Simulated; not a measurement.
# La3Ni2N3B2, PBE +U: a self-consistent calculation at fixed positions

Program: an electronic-structure code (development build), plane waves with its own PAW datasets. The cell is strained, with displaced atoms. It was generated, and needn't be a real material.

## Input

Lengths are in Å, energies in eV and positions fractional. Keys for the starting density, mixing and convergence are left out.

```yaml
crystal:
  lattice:
    - [-0.026003, 3.652783, -0.002025]
    - [3.688674, -0.026003, -0.019286]
    - [1.884502, 1.818973, -10.200973]
  atoms:
    - { symbol: La, position: [0.363312, 0.358529, 0.270112] }
    - { symbol: La, position: [0.593206, 0.623978, 0.732894] }
    - { symbol: Ni, position: [0.242142, 0.750197, 0.499159] }
    - { symbol: Ni, position: [0.784383, 0.282217, 0.490903] }
    - { symbol: "N", position: [0.118019, 0.144948, 0.750893] }
    - { symbol: "N", position: [0.917155, 0.886526, 0.248659] }
    - { symbol: La, position: [0.010506, 0.002168, 0.007331] }
    - { symbol: "N", position: [0.499148, 0.495092, 0.002136] }
    - { symbol: B, position: [0.189157, 0.172185, 0.618425] }
    - { symbol: B, position: [0.830612, 0.825464, 0.38521] }
kpoints:
  mp_grid: { grid: [5, 5, 2], shift: [0.0, 0.5, 0.5] }
magnetization:
  spin_polarized: false
scf:
  occupations: { method: fermi_dirac }
  lower_state_search: "off"
hamiltonian:
  pseudopotentials: { kind: paw }
  xc: pbe
  hubbard:
    projectors: all-electron-ortho-atomic
    sites: [{ species: La, l: d, u_eff: 1.79 }]
basis:
  ecutwfc: 420
```

## Result

- Free energy: -31898.6114 eV per cell, -3189.8611 eV per atom (its zero depends on the PAW datasets)
- Energy extrapolated to zero smearing: -31898.5394 eV per cell
- Valence electrons: 90
- k-points at the start of the run: 25
- Spin: not polarised

Electrons near each atom are the smooth valence density's integral over a sphere (radii in Å: La 1.40, Ni 1.38, N 1.02, B 1.15). The spheres may overlap, only waves up to 11 Å⁻¹ are summed, and the values aren't ionic charges.

| Atom | Electrons |
|---|---|
| La 1 | 8.39 |
| La 2 | 8.36 |
| Ni 3 | 18.09 |
| Ni 4 | 18.09 |
| N 5 | 5.18 |
| N 6 | 5.16 |
| La 7 | 8.33 |
| N 8 | 4.75 |
| B 9 | 3.73 |
| B 10 | 3.70 |

Eigenvalues of the Hubbard occupation matrices (for one spin):

- La 1 5d: 0.14 0.20 0.22 0.23 0.24
- La 2 5d: 0.13 0.20 0.21 0.22 0.23
- La 7 5d: 0.14 0.15 0.15 0.23 0.25

Long-wave Fourier components of the smooth valence density, as its integral over the cell times exp(-iG·r), in electrons:

| h k l | d, Å | Re | Im |
|---|---|---|---|
| 0 0 1 | 10.190 | -26.6 | -1.56 |
| 0 0 2 | 5.095 | 21.5 | 1.45 |
| 0 1 1 | 3.636 | 3.06 | -1.45 |
| 0 1 0 | 3.623 | -1.79 | -0.83 |
| 1 0 1 | 3.596 | -2.23 | -1.76 |
| 1 0 0 | 3.595 | 5.11 | -2.60 |
| 0 0 3 | 3.397 | -14.7 | -3.69 |
| 0 1 2 | 3.256 | -0.45 | 0.35 |
| 0 1 -1 | 3.227 | 3.66 | 0.45 |
| 1 0 2 | 3.219 | 2.58 | 1.13 |
| 1 0 -1 | 3.215 | -3.98 | 1.96 |
| 0 1 3 | 2.749 | 1.43 | 0.00 |
| 1 0 3 | 2.722 | -0.57 | -0.14 |
| 0 1 -2 | 2.721 | -2.85 | 1.52 |

This state isn't known to be the ground state.
